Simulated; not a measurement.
# Y6, r2SCAN: a self-consistent calculation at fixed positions

Program: an electronic-structure code (development build), plane waves with its own PAW datasets. The cell is a slab in vacuum. It was generated, and needn't be a real material.

## Input

Lengths are in Å, energies in eV and positions fractional. Keys for the starting density, mixing and convergence are left out.

```yaml
crystal:
  lattice:
    - [4.302517, 0.0, 0.0]
    - [2.148688, -6.790899, 0.0]
    - [0.0, 0.0, 25.4962746]
  atoms:
    - { symbol: "Y", position: [0.086794, 0.209503, 0.33338204] }
    - { symbol: "Y", position: [0.389244, 0.732854, 0.40379722] }
    - { symbol: "Y", position: [0.666605, 0.237479, 0.46954152] }
    - { symbol: "Y", position: [0.039416, 0.618471, 0.53114263] }
    - { symbol: "Y", position: [0.299179, 0.109192, 0.60983088] }
    - { symbol: "Y", position: [0.598416, 0.561976, 0.66661796] }
kpoints:
  mp_grid: { grid: [5, 3, 1], shift: [0.5, 0.5, 0.0] }
magnetization:
  spin_polarized: false
scf:
  occupations: { method: fermi_dirac, width: 0.1492 }
  lower_state_search: "off"
hamiltonian:
  pseudopotentials: { kind: paw }
  xc: r2scan
efield:
  axis: 3
  dipole_correction: true
  amplitude: -0.064
basis:
  ecutwfc: 500
```

## Result

- Free energy: -23151.1173 eV per cell, -3858.5195 eV per atom (its zero depends on the PAW datasets)
- Energy extrapolated to zero smearing: -23150.5320 eV per cell
- Valence electrons: 66
- k-points at the start of the run: 8
- Spin: not polarised

Electrons near each atom are the smooth valence density's integral over a sphere (radii in Å: Y 1.40). The spheres may overlap, only waves up to 11 Å⁻¹ are summed, and the values aren't ionic charges.

| Atom | Electrons |
|---|---|
| Y 1 | 8.61 |
| Y 2 | 8.60 |
| Y 3 | 8.60 |
| Y 4 | 8.61 |
| Y 5 | 8.56 |
| Y 6 | 8.60 |

Long-wave Fourier components of the smooth valence density, as its integral over the cell times exp(-iG·r), in electrons:

| h k l | d, Å | Re | Im |
|---|---|---|---|
| 0 0 1 | 25.496 | -49.5 | 0.81 |
| 0 0 2 | 12.748 | 14.7 | -0.57 |
| 0 0 3 | 8.499 | 10.1 | -0.84 |
| 0 1 0 | 6.791 | -6.05 | -4.98 |
| 0 1 1 | 6.562 | -0.12 | -2.93 |
| 0 1 -1 | 6.562 | 8.82 | 8.05 |
| 0 0 4 | 6.374 | -11.4 | 2.52 |
| 0 1 2 | 5.994 | 0.56 | 6.02 |
| 0 1 -2 | 5.994 | -3.75 | -2.28 |
| 0 1 3 | 5.305 | 6.48 | -0.66 |
| 0 1 -3 | 5.305 | -2.75 | -5.54 |
| 0 0 5 | 5.099 | -1.22 | -3.34 |
| 0 1 4 | 4.647 | -12.3 | -6.66 |
| 0 1 -4 | 4.647 | 0.96 | 5.41 |

This state isn't known to be the ground state.
